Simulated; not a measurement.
# CsFe2Sb2, LDA: a self-consistent calculation at fixed positions

Program: an electronic-structure code (development build), plane waves with its own PAW datasets. The cell is strained, with displaced atoms. It was generated, and needn't be a real material.

## Input

Lengths are in Å, energies in eV and positions fractional. Keys for the starting density, mixing and convergence are left out.

```yaml
crystal:
  lattice:
    - [-0.003042, 4.016273, -0.001387]
    - [4.047876, -0.003042, 0.00139]
    - [2.019885, 2.009142, -7.335819]
  atoms:
    - { symbol: Cs, position: [0.0044, 0.963805, 0.986114] }
    - { symbol: Fe, position: [0.758158, 0.28351, 0.50001] }
    - { symbol: Fe, position: [0.294295, 0.731412, 0.513297] }
    - { symbol: Sb, position: [0.302397, 0.373047, 0.278139] }
    - { symbol: Sb, position: [0.623579, 0.584415, 0.732084] }
kpoints:
  mp_grid: { grid: [5, 5, 3], shift: [0.0, 0.5, 0.0] }
magnetization:
  spin_polarized: false
scf:
  occupations: { method: gaussian, width: 0.2854 }
  lower_state_search: "off"
hamiltonian:
  pseudopotentials: { kind: paw }
  xc: lda
basis:
  ecutwfc: 420
```

## Result

- Free energy: -27015.0897 eV per cell, -5403.0179 eV per atom (its zero depends on the PAW datasets)
- Energy extrapolated to zero smearing: -27014.9445 eV per cell
- Valence electrons: 71
- k-points at the start of the run: 38
- Spin: not polarised

Electrons near each atom are the smooth valence density's integral over a sphere (radii in Å: Cs 1.40, Fe 1.40, Sb 1.40). The spheres may overlap, only waves up to 11 Å⁻¹ are summed, and the values aren't ionic charges.

| Atom | Electrons |
|---|---|
| Cs 1 | 6.75 |
| Fe 2 | 15.73 |
| Fe 3 | 15.63 |
| Sb 4 | 13.27 |
| Sb 5 | 13.36 |

Long-wave Fourier components of the smooth valence density, as its integral over the cell times exp(-iG·r), in electrons:

| h k l | d, Å | Re | Im |
|---|---|---|---|
| 0 0 1 | 7.336 | -26.7 | 2.02 |
| 0 1 0 | 3.903 | -16.6 | -1.01 |
| 0 1 1 | 3.901 | -3.10 | 0.04 |
| 1 0 1 | 3.874 | -7.50 | -3.79 |
| 1 0 0 | 3.873 | -9.47 | -2.23 |
| 0 0 2 | 3.668 | 9.44 | -0.13 |
| 0 1 -1 | 3.119 | 21.0 | 2.63 |
| 0 1 2 | 3.117 | 18.0 | 2.67 |
| 1 0 2 | 3.105 | 12.2 | 3.92 |
| 1 0 -1 | 3.103 | 20.8 | 3.81 |
| 1 -1 0 | 2.853 | -2.58 | 3.45 |
| 1 1 1 | 2.849 | -2.78 | 12.0 |
| 1 -1 1 | 2.660 | 25.3 | -3.41 |
| 1 -1 -1 | 2.658 | 15.2 | -3.31 |

This state isn't known to be the ground state.
